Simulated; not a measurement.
# O5CuRbBa2, r2SCAN: a self-consistent calculation at fixed positions

Program: an electronic-structure code (development build), plane waves with its own PAW datasets. The cell is a slab in vacuum. It was generated, and needn't be a real material.

## Input

Lengths are in Å, energies in eV and positions fractional. Keys for the starting density, mixing and convergence are left out.

```yaml
crystal:
  lattice:
    - [3.9058, 0.0, 0.0]
    - [0.006384, 4.023164, 0.0]
    - [0.0, 0.0, 23.82939187]
  atoms:
    - { symbol: O, position: [0.487008, 0.518499, 0.35670235], spin: 0.0 }
    - { symbol: Cu, position: [0.026724, 0.941705, 0.56340668], spin: 1.0 }
    - { symbol: O, position: [0.52271, 0.971047, 0.56616046], spin: 0.0 }
    - { symbol: O, position: [0.988695, 0.452232, 0.56414941], spin: 0.0 }
    - { symbol: Rb, position: [0.025816, 0.014953, 0.36342221], spin: 0.0 }
    - { symbol: O, position: [0.009415, 0.927598, 0.48056167], spin: 0.0 }
    - { symbol: O, position: [0.002934, 0.922704, 0.64049017], spin: 0.0 }
    - { symbol: Ba, position: [0.536291, 0.427821, 0.47886904], spin: 0.0 }
    - { symbol: Ba, position: [0.473113, 0.51665, 0.64329765], spin: 0.0 }
kpoints:
  mp_grid: { grid: [5, 5, 1], shift: [0.5, 0.0, 0.0] }
magnetization:
  spin_polarized: true
scf:
  occupations: { method: fermi_dirac }
hamiltonian:
  pseudopotentials: { kind: paw }
  xc: r2scan
efield:
  axis: 3
  dipole_correction: true
basis:
  ecutwfc: 500
```

## Result

- Free energy: -24682.0118 eV per cell, -2742.4458 eV per atom (its zero depends on the PAW datasets)
- Energy extrapolated to zero smearing: -24681.9631 eV per cell
- Valence electrons: 78
- k-points at the start of the run: 13
- Spin: collinear
- Total spin moment of the cell: about -1.0 μB

Electrons near each atom are the smooth valence density's integral over a sphere (radii in Å: O 0.95, Cu 1.40, Rb 1.40, Ba 1.40). The spheres may overlap, only waves up to 11 Å⁻¹ are summed, and the values aren't ionic charges. The spin moments are the program's own, from other spheres that don't overlap.

| Atom | Electrons | Spin moment, μB |
|---|---|---|
| O 1 | 5.40 | -0.89 |
| Cu 2 | 19.46 | 0.00 |
| O 3 | 5.63 | 0.00 |
| O 4 | 5.61 | 0.00 |
| Rb 5 | 7.50 | -0.02 |
| O 6 | 5.60 | 0.00 |
| O 7 | 5.64 | 0.00 |
| Ba 8 | 7.38 | 0.00 |
| Ba 9 | 7.44 | 0.00 |

Long-wave Fourier components of the smooth valence density, as its integral over the cell times exp(-iG·r), in electrons:

| h k l | d, Å | Re | Im |
|---|---|---|---|
| 0 0 1 | 23.829 | -63.5 | 11.0 |
| 0 0 2 | 11.915 | 30.0 | -18.8 |
| 0 0 3 | 7.943 | 0.96 | 22.2 |
| 0 0 4 | 5.957 | -13.7 | -21.5 |
| 0 0 5 | 4.766 | 8.97 | 17.5 |
| 0 1 0 | 4.023 | 14.9 | 8.21 |
| 0 0 6 | 3.972 | 0.09 | -10.7 |
| 0 1 1 | 3.967 | -18.2 | -1.31 |
| 0 1 -1 | 3.967 | -9.76 | -12.0 |
| 1 0 0 | 3.906 | 16.2 | -2.98 |
| 1 0 1 | 3.854 | -14.7 | 8.17 |
| 1 0 -1 | 3.854 | -15.5 | -4.15 |
| 0 1 2 | 3.812 | 17.4 | -7.03 |
| 0 1 -2 | 3.812 | 4.67 | 12.9 |

This state isn't known to be the ground state.
